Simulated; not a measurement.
# P4W2, PBE with spin-orbit coupling: a self-consistent calculation at fixed positions

Program: an electronic-structure code (development build), plane waves with its own PAW datasets. The cell is strained, with displaced atoms. It was generated, and needn't be a real material.

## Input

Lengths are in Å, energies in eV and positions fractional. Keys for the starting density, mixing and convergence are left out.

```yaml
crystal:
  lattice:
    - [-0.000458, 3.200782, -0.003022]
    - [4.291512, -1.601006, -0.003329]
    - [-0.587196, 1.606683, -6.571732]
  atoms:
    - { symbol: P, position: [0.139327, 0.244917, 0.976327] }
    - { symbol: P, position: [0.878751, 0.75008, 0.025858] }
    - { symbol: P, position: [0.593129, 0.796078, 0.604764] }
    - { symbol: P, position: [0.393728, 0.186751, 0.393327] }
    - { symbol: W, position: [0.838366, 0.384928, 0.704366] }
    - { symbol: W, position: [0.15735, 0.609621, 0.287737] }
kpoints:
  mp_grid: { grid: [6, 4, 3], shift: [0.5, 0.5, 0.5] }
magnetization:
  noncollinear: true
  spin_orbit: true
scf:
  occupations: { method: fermi_dirac }
hamiltonian:
  pseudopotentials: { kind: paw_fr }
  xc: pbe
basis:
  ecutwfc: 420
```

## Result

- Free energy: -23843.8647 eV per cell, -3973.9774 eV per atom (its zero depends on the PAW datasets)
- Energy extrapolated to zero smearing: -23843.8340 eV per cell
- Valence electrons: 48
- k-points at the start of the run: 36
- Spin: spinor wavefunctions, with every site's spin moment under 0.01 μB

Electrons near each atom are the smooth valence density's integral over a sphere (radii in Å: P 1.39, W 1.40). The spheres may overlap, only waves up to 11 Å⁻¹ are summed, and the values aren't ionic charges.

| Atom | Electrons |
|---|---|
| P 1 | 4.96 |
| P 2 | 4.99 |
| P 3 | 4.81 |
| P 4 | 4.79 |
| W 5 | 12.67 |
| W 6 | 12.71 |

Long-wave Fourier components of the smooth valence density, as its integral over the cell times exp(-iG·r), in electrons:

| h k l | d, Å | Re | Im |
|---|---|---|---|
| 0 0 1 | 6.571 | -4.62 | -0.25 |
| 0 1 0 | 4.275 | -13.1 | -0.14 |
| 0 1 -1 | 3.736 | -6.89 | 0.12 |
| 0 1 1 | 3.447 | 10.8 | 0.36 |
| 0 0 2 | 3.285 | -9.07 | -0.75 |
| 1 -1 1 | 2.943 | 7.03 | 0.02 |
| 1 0 0 | 2.941 | 7.35 | -0.14 |
| 1 0 1 | 2.904 | -10.0 | -0.64 |
| 1 -1 0 | 2.902 | -10.2 | -0.14 |
| 0 1 -2 | 2.723 | 9.61 | -0.56 |
| 1 -1 2 | 2.512 | 11.2 | 0.28 |
| 1 0 -1 | 2.508 | 11.2 | -0.07 |
| 0 1 2 | 2.501 | 6.71 | 0.41 |
| 1 0 2 | 2.441 | 1.85 | -0.12 |

This state isn't known to be the ground state.
